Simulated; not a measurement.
# Se4Ir2S, PBE: a self-consistent calculation at fixed positions

Program: an electronic-structure code (development build), plane waves with its own PAW datasets. The cell is a crystal's, with a point defect. It was generated, and needn't be a real material.

## Input

Lengths are in Å, energies in eV and positions fractional. Keys for the starting density, mixing and convergence are left out.

```yaml
crystal:
  lattice:
    - [1.733393, 3.004673, -0.001207]
    - [-1.728927, 3.002095, -0.005759]
    - [0.01786, -0.015778, 13.61286]
  atoms:
    - { symbol: Se, position: [0.34541, 0.333526, 0.629818] }
    - { symbol: Se, position: [0.680691, 0.643935, 0.1286] }
    - { symbol: Se, position: [0.333938, 0.312918, 0.870998] }
    - { symbol: Se, position: [0.676388, 0.663889, 0.374813] }
    - { symbol: Ir, position: [0.324393, 0.338909, 0.247989] }
    - { symbol: Ir, position: [0.651363, 0.681244, 0.751648] }
    - { symbol: S, position: [0.937154, 0.147672, 0.50741] }
kpoints:
  mp_grid: { grid: [6, 6, 2], shift: [0.0, 0.0, 0.5] }
magnetization:
  spin_polarized: false
scf:
  occupations: { method: fermi_dirac }
  lower_state_search: "off"
hamiltonian:
  pseudopotentials: { kind: paw }
  xc: pbe
basis:
  ecutwfc: 420
```

## Result

- Free energy: -46647.0519 eV per cell, -6663.8646 eV per atom (its zero depends on the PAW datasets)
- Energy extrapolated to zero smearing: -46646.9488 eV per cell
- Valence electrons: 104
- k-points at the start of the run: 36
- Spin: not polarised

Electrons near each atom are the smooth valence density's integral over a sphere (radii in Å: Se 1.40, Ir 1.40, S 1.32). The spheres may overlap, only waves up to 11 Å⁻¹ are summed, and the values aren't ionic charges.

| Atom | Electrons |
|---|---|
| Se 1 | 15.07 |
| Se 2 | 14.91 |
| Se 3 | 14.92 |
| Se 4 | 14.98 |
| Ir 5 | 15.89 |
| Ir 6 | 15.96 |
| S 7 | 5.34 |

Long-wave Fourier components of the smooth valence density, as its integral over the cell times exp(-iG·r), in electrons:

| h k l | d, Å | Re | Im |
|---|---|---|---|
| 0 0 1 | 13.613 | -5.54 | 0.61 |
| 0 0 2 | 6.806 | -27.6 | -0.51 |
| 0 0 3 | 4.538 | -5.50 | -0.36 |
| 0 0 4 | 3.403 | -21.0 | 0.77 |
| 1 1 0 | 3.003 | -29.7 | -1.81 |
| 1 0 0 | 3.002 | -28.8 | 1.38 |
| 0 1 0 | 2.998 | -29.7 | -2.93 |
| 1 1 -1 | 2.934 | 6.75 | 0.47 |
| 1 0 1 | 2.932 | 8.43 | -4.15 |
| 1 1 1 | 2.931 | -12.4 | 0.14 |
| 1 0 -1 | 2.930 | -11.9 | 1.47 |
| 0 1 -1 | 2.930 | -10.9 | -2.13 |
| 0 1 1 | 2.925 | 7.92 | 3.69 |
| 1 1 -2 | 2.750 | 11.0 | 1.25 |

This state isn't known to be the ground state.
